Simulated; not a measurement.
# S8CuFeCr4, PBE: a self-consistent calculation at fixed positions

Program: an electronic-structure code (development build), plane waves with its own PAW datasets. The cell is disordered. It was generated, and needn't be a real material.

## Input

Lengths are in Å, energies in eV and positions fractional. Keys for the starting density, mixing and convergence are left out.

```yaml
crystal:
  lattice:
    - [7.228537, -1.061374, -0.230886]
    - [0.119379, 6.520625, 0.536486]
    - [1.145958, 0.303506, 5.859423]
  atoms:
    - { symbol: S, position: [0.39369, 0.294772, 0.87845] }
    - { symbol: S, position: [0.699255, 0.50861, 0.698414] }
    - { symbol: S, position: [0.654357, 0.174905, 0.068067] }
    - { symbol: S, position: [0.901987, 0.492337, 0.994364] }
    - { symbol: S, position: [0.439414, 0.67955, 0.903251] }
    - { symbol: S, position: [0.957407, 0.075342, 0.168683] }
    - { symbol: S, position: [0.133106, 0.786732, 0.058969] }
    - { symbol: S, position: [0.1337, 0.408733, 0.247305] }
    - { symbol: Cu, position: [0.298471, 0.063634, 0.295117] }
    - { symbol: Fe, position: [0.081647, 0.248396, 0.699361] }
    - { symbol: Cr, position: [0.610536, 0.623771, 0.28227] }
    - { symbol: Cr, position: [0.804042, 0.878005, 0.845036] }
    - { symbol: Cr, position: [0.067715, 0.686062, 0.543693] }
    - { symbol: Cr, position: [0.611324, 0.139427, 0.539173] }
kpoints:
  mp_grid: { grid: [3, 3, 3], shift: [0.0, 0.0, 0.0] }
magnetization:
  spin_polarized: false
scf:
  occupations: { method: fermi_dirac }
  lower_state_search: "off"
hamiltonian:
  pseudopotentials: { kind: paw }
  xc: pbe
basis:
  ecutwfc: 420
```

## Result

- Free energy: -31814.4227 eV per cell, -2272.4588 eV per atom (its zero depends on the PAW datasets)
- Energy extrapolated to zero smearing: -31813.9069 eV per cell
- Valence electrons: 139
- k-points at the start of the run: 14
- Spin: not polarised

Electrons near each atom are the smooth valence density's integral over a sphere (radii in Å: S 1.32, Cu 1.40, Fe 1.40, Cr 1.40). The spheres may overlap, only waves up to 11 Å⁻¹ are summed, and the values aren't ionic charges.

| Atom | Electrons |
|---|---|
| S 1 | 5.16 |
| S 2 | 5.25 |
| S 3 | 5.15 |
| S 4 | 5.21 |
| S 5 | 5.10 |
| S 6 | 5.13 |
| S 7 | 5.14 |
| S 8 | 5.15 |
| Cu 9 | 18.18 |
| Fe 10 | 15.02 |
| Cr 11 | 12.67 |
| Cr 12 | 12.89 |
| Cr 13 | 12.73 |
| Cr 14 | 12.68 |

Long-wave Fourier components of the smooth valence density, as its integral over the cell times exp(-iG·r), in electrons:

| h k l | d, Å | Re | Im |
|---|---|---|---|
| 1 0 0 | 7.141 | 6.61 | -0.50 |
| 0 1 0 | 6.408 | 10.0 | -6.95 |
| 0 0 1 | 5.836 | -6.99 | -0.51 |
| 1 -1 0 | 5.179 | 8.14 | -10.3 |
| 1 0 1 | 4.955 | -13.8 | 24.1 |
| 0 1 1 | 4.698 | 2.10 | 0.79 |
| 1 1 0 | 4.444 | -15.8 | -2.40 |
| 1 0 -1 | 4.181 | 14.4 | -9.53 |
| 0 1 -1 | 4.012 | -5.23 | 12.0 |
| 1 1 1 | 3.973 | -14.3 | -3.38 |
| 1 -1 -1 | 3.878 | 33.2 | 9.87 |
| 1 -1 1 | 3.869 | -5.90 | 12.2 |
| 2 0 0 | 3.570 | -1.47 | -24.5 |
| 2 -1 0 | 3.344 | -13.0 | 15.2 |

This state isn't known to be the ground state.
